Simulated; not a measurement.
# Tl6Ir4, a composed functional: a self-consistent calculation at fixed positions

Program: an electronic-structure code (development build), plane waves with its own PAW datasets. The cell is a known structure type with other elements put in, at an estimated volume. It was generated, and needn't be a real material.

## Input

Lengths are in Å, energies in eV and positions fractional. Keys for the starting density, mixing and convergence are left out.

```yaml
crystal:
  lattice:
    - [6.410913, 0.0, 0.0]
    - [0.0, 6.410913, 0.0]
    - [0.0, 0.0, 6.410913]
  atoms:
    - { symbol: Tl, position: [0.0, 0.5, 0.5] }
    - { symbol: Tl, position: [0.0, 0.5, 0.0] }
    - { symbol: Tl, position: [0.5, 0.0, 0.5] }
    - { symbol: Tl, position: [0.0, 0.0, 0.5] }
    - { symbol: Tl, position: [0.5, 0.0, 0.0] }
    - { symbol: Tl, position: [0.5, 0.5, 0.0] }
    - { symbol: Ir, position: [0.25, 0.25, 0.25] }
    - { symbol: Ir, position: [0.25, 0.75, 0.75] }
    - { symbol: Ir, position: [0.75, 0.75, 0.25] }
    - { symbol: Ir, position: [0.75, 0.25, 0.75] }
kpoints:
  mp_grid: { grid: [2, 2, 2], shift: [0, 0, 0] }
magnetization:
  spin_polarized: false
scf:
  occupations: { method: fermi_dirac }
hamiltonian:
  pseudopotentials: { kind: paw }
  xc:
    exchange: pbe
    correlation: pbe
    exx: [{ coeff: 0.202, omega: 0.451 }, { coeff: 0.031 }]
basis:
  ecutwfc: 420
```

## Result

The hybrid ran on the mesh above. Its free energy and density were then corrected to a 3×3×3 mesh, by adding the change that a PBE run showed between the two meshes.

- Free energy: -116416.4166 eV per cell, -11641.6417 eV per atom (its zero depends on the PAW datasets)
- Valence electrons: 146
- k-points at the start of the run: 4
- Spin: not polarised

Electrons near each atom are the smooth valence density's integral over a sphere (radii in Å: Tl 1.40, Ir 1.40). The spheres may overlap, only waves up to 11 Å⁻¹ are summed, and the values aren't ionic charges.

| Atom | Electrons |
|---|---|
| Tl 1 | 11.37 |
| Tl 2 | 11.37 |
| Tl 3 | 11.37 |
| Tl 4 | 11.37 |
| Tl 5 | 11.37 |
| Tl 6 | 11.37 |
| Ir 7 | 15.91 |
| Ir 8 | 15.91 |
| Ir 9 | 15.91 |
| Ir 10 | 15.91 |

Long-wave Fourier components of the smooth valence density, as its integral over the cell times exp(-iG·r), in electrons:

| h k l | d, Å | Re | Im |
|---|---|---|---|
| 0 1 1 | 4.533 | -18.9 | 0.00 |
| 0 1 -1 | 4.533 | -18.9 | 0.00 |
| 1 0 1 | 4.533 | -18.9 | 0.00 |
| 1 0 -1 | 4.533 | -18.9 | 0.00 |
| 1 1 0 | 4.533 | -18.9 | 0.00 |
| 1 -1 0 | 4.533 | -18.9 | 0.00 |
| 1 1 1 | 3.701 | 0.00 | 47.6 |
| 1 1 -1 | 3.701 | 0.00 | -47.6 |
| 1 -1 1 | 3.701 | 0.00 | -47.6 |
| 1 -1 -1 | 3.701 | 0.00 | 47.6 |
| 0 0 2 | 3.205 | 1.74 | 0.00 |
| 0 2 0 | 3.205 | 1.74 | 0.00 |
| 2 0 0 | 3.205 | 1.74 | 0.00 |
| 1 1 2 | 2.617 | -11.7 | 0.00 |

This state isn't known to be the ground state.
